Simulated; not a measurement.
# CaAu, r2SCAN: a self-consistent calculation at fixed positions

Program: an electronic-structure code (development build), plane waves with its own PAW datasets. The cell is a crystal's, with a point defect. It was generated, and needn't be a real material.

## Input

Lengths are in Å, energies in eV and positions fractional. Keys for the starting density, mixing and convergence are left out.

```yaml
crystal:
  lattice:
    - [-0.016383, 3.42624, 3.421012]
    - [3.406227, -0.000787, 3.405416]
    - [3.407995, 3.412413, -0.002556]
  atoms:
    - { symbol: Ca, position: [0.972174, 0.997546, 0.020814] }
    - { symbol: Au, position: [0.258435, 0.222328, 0.268307] }
kpoints:
  mp_grid: { grid: [5, 5, 5], shift: [0.5, 0.0, 0.5] }
magnetization:
  spin_polarized: false
scf:
  occupations: { method: fermi_dirac }
  lower_state_search: "off"
hamiltonian:
  pseudopotentials: { kind: paw }
  xc: r2scan
basis:
  ecutwfc: 500
```

## Result

- Free energy: -14985.6669 eV per cell, -7492.8335 eV per atom (its zero depends on the PAW datasets)
- Energy extrapolated to zero smearing: -14985.6333 eV per cell
- Valence electrons: 29
- k-points at the start of the run: 63
- Spin: not polarised

Electrons near each atom are the smooth valence density's integral over a sphere (radii in Å: Ca 1.40, Au 1.40). The spheres may overlap, only waves up to 11 Å⁻¹ are summed, and the values aren't ionic charges.

| Atom | Electrons |
|---|---|
| Ca 1 | 8.35 |
| Au 2 | 17.85 |

Long-wave Fourier components of the smooth valence density, as the integral over the cell of the density times exp(-iG·r), in electrons:

| h k l | d, Å | Re | Im |
|---|---|---|---|
| 1 0 0 | 3.963 | 5.80 | -13.2 |
| 0 0 1 | 3.941 | 4.96 | -15.1 |
| 0 1 0 | 3.939 | 9.14 | -14.0 |
| 1 1 1 | 3.937 | 6.56 | 14.7 |
| 1 0 1 | 3.420 | -6.73 | 2.46 |
| 0 1 1 | 3.415 | -6.91 | -1.48 |
| 1 1 0 | 3.414 | -6.90 | -0.41 |
| 1 -1 0 | 2.422 | 13.7 | -1.37 |
| 1 0 -1 | 2.421 | 13.7 | 1.96 |
| 2 1 1 | 2.421 | 13.8 | 0.62 |
| 0 1 -1 | 2.412 | 13.5 | 3.32 |
| 1 1 2 | 2.411 | 13.8 | -1.34 |
| 1 2 1 | 2.408 | 13.7 | 2.00 |
| 2 0 1 | 2.067 | 5.31 | 8.07 |

This state isn't known to be the ground state.
